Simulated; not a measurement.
# Rh3SiTm, PBE: a self-consistent calculation at fixed positions

Program: an electronic-structure code (development build), plane waves with its own PAW datasets. The cell is a known structure type with other elements put in, then strained and with its atoms displaced. It was generated, and needn't be a real material.

## Input

Lengths are in Å, energies in eV and positions fractional. Keys for the starting density, mixing and convergence are left out.

```yaml
crystal:
  lattice:
    - [4.221602, 0.099777, 0.041312]
    - [0.099777, 4.482864, -0.015999]
    - [0.041312, -0.015999, 4.26602]
  atoms:
    - { symbol: Rh, position: [0.030034, 0.440465, 0.497596] }
    - { symbol: Rh, position: [0.483636, 0.99052, 0.441533] }
    - { symbol: Rh, position: [0.481565, 0.454648, 0.958559] }
    - { symbol: Si, position: [0.534646, 0.459051, 0.475464] }
    - { symbol: Tm, position: [0.982863, 0.908941, 0.941357] }
kpoints:
  mp_grid: { grid: [4, 4, 4], shift: [0.5, 0.0, 0.5] }
magnetization:
  spin_polarized: false
scf:
  occupations: { method: fermi_dirac }
  lower_state_search: "off"
hamiltonian:
  pseudopotentials: { kind: paw }
  xc: pbe
basis:
  ecutwfc: 420
```

## Result

- Free energy: -32757.3191 eV per cell, -6551.4638 eV per atom (its zero depends on the PAW datasets)
- Energy extrapolated to zero smearing: -32757.0599 eV per cell
- Valence electrons: 78
- k-points at the start of the run: 32
- Spin: not polarised

Electrons near each atom are the smooth valence density's integral over a sphere (radii in Å: Rh 1.40, Si 1.40, Tm 1.40). The spheres may overlap, only waves up to 11 Å⁻¹ are summed, and the values aren't ionic charges.

| Atom | Electrons |
|---|---|
| Rh 1 | 16.71 |
| Rh 2 | 16.50 |
| Rh 3 | 16.64 |
| Si 4 | 5.70 |
| Tm 5 | 20.90 |

Long-wave Fourier components of the smooth valence density, as its integral over the cell times exp(-iG·r), in electrons:

| h k l | d, Å | Re | Im |
|---|---|---|---|
| 0 1 0 | 4.479 | 1.43 | 1.59 |
| 0 0 1 | 4.265 | 2.23 | 4.82 |
| 1 0 0 | 4.218 | 2.90 | -2.96 |
| 1 1 0 | 3.144 | 2.09 | 10.7 |
| 0 1 -1 | 3.101 | 5.69 | 10.4 |
| 0 1 1 | 3.077 | 1.25 | 7.31 |
| 1 0 1 | 3.029 | 4.11 | 9.95 |
| 1 -1 0 | 3.002 | 5.78 | -4.14 |
| 1 0 -1 | 2.970 | 5.41 | -3.50 |
| 1 1 1 | 2.542 | 30.5 | 24.1 |
| 1 1 -1 | 2.520 | 39.5 | 5.24 |
| 1 -1 1 | 2.478 | 37.9 | -1.36 |
| 1 -1 -1 | 2.433 | 32.2 | -21.0 |
| 0 2 0 | 2.240 | 25.7 | 22.3 |

This state isn't known to be the ground state.
